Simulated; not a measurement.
# SeBi, PBE: a self-consistent calculation at fixed positions

Program: an electronic-structure code (development build), plane waves with its own PAW datasets. The cell is a known structure type with other elements put in, then strained and with its atoms displaced. It was generated, and needn't be a real material.

## Input

Lengths are in Å, energies in eV and positions fractional. Keys for the starting density, mixing and convergence are left out.

```yaml
crystal:
  lattice:
    - [0.020256, 3.131187, 3.133296]
    - [3.147941, 0.008435, 3.145117]
    - [3.113451, 3.108517, 0.042926]
  atoms:
    - { symbol: Se, position: [0.464968, 0.497725, 0.519927] }
    - { symbol: Bi, position: [0.014635, 0.006676, 0.964646] }
kpoints:
  mp_grid: { grid: [5, 5, 5], shift: [0.0, 0.5, 0.0] }
magnetization:
  spin_polarized: false
scf:
  occupations: { method: fermi_dirac }
  lower_state_search: "off"
hamiltonian:
  pseudopotentials: { kind: paw }
  xc: pbe
basis:
  ecutwfc: 420
```

## Result

- Free energy: -17865.9411 eV per cell, -8932.9705 eV per atom (its zero depends on the PAW datasets)
- Energy extrapolated to zero smearing: -17865.9190 eV per cell
- Valence electrons: 31
- k-points at the start of the run: 63
- Spin: not polarised

Electrons near each atom are the smooth valence density's integral over a sphere (radii in Å: Se 1.40, Bi 1.40). The spheres may overlap, only waves up to 11 Å⁻¹ are summed, and the values aren't ionic charges.

| Atom | Electrons |
|---|---|
| Se 1 | 14.86 |
| Bi 2 | 12.64 |

Long-wave Fourier components of the smooth valence density, as its integral over the cell times exp(-iG·r), in electrons:

| h k l | d, Å | Re | Im |
|---|---|---|---|
| 1 1 1 | 3.628 | -2.73 | -0.49 |
| 0 1 0 | 3.615 | -2.75 | -0.56 |
| 1 0 0 | 3.597 | -2.52 | -3.48 |
| 0 0 1 | 3.562 | -2.92 | 3.52 |
| 0 1 1 | 3.120 | 19.1 | 0.22 |
| 1 1 0 | 3.117 | 18.9 | 1.51 |
| 1 0 1 | 3.115 | 19.1 | 2.11 |
| 1 2 1 | 2.225 | 13.8 | 1.31 |
| 2 1 1 | 2.215 | 13.3 | 2.75 |
| 1 -1 0 | 2.210 | 13.6 | 1.49 |
| 1 1 2 | 2.200 | 13.4 | 1.45 |
| 0 1 -1 | 2.193 | 13.4 | -0.17 |
| 1 0 -1 | 2.186 | 12.8 | 1.28 |
| 2 2 1 | 1.893 | -2.94 | -2.61 |

This state isn't known to be the ground state.
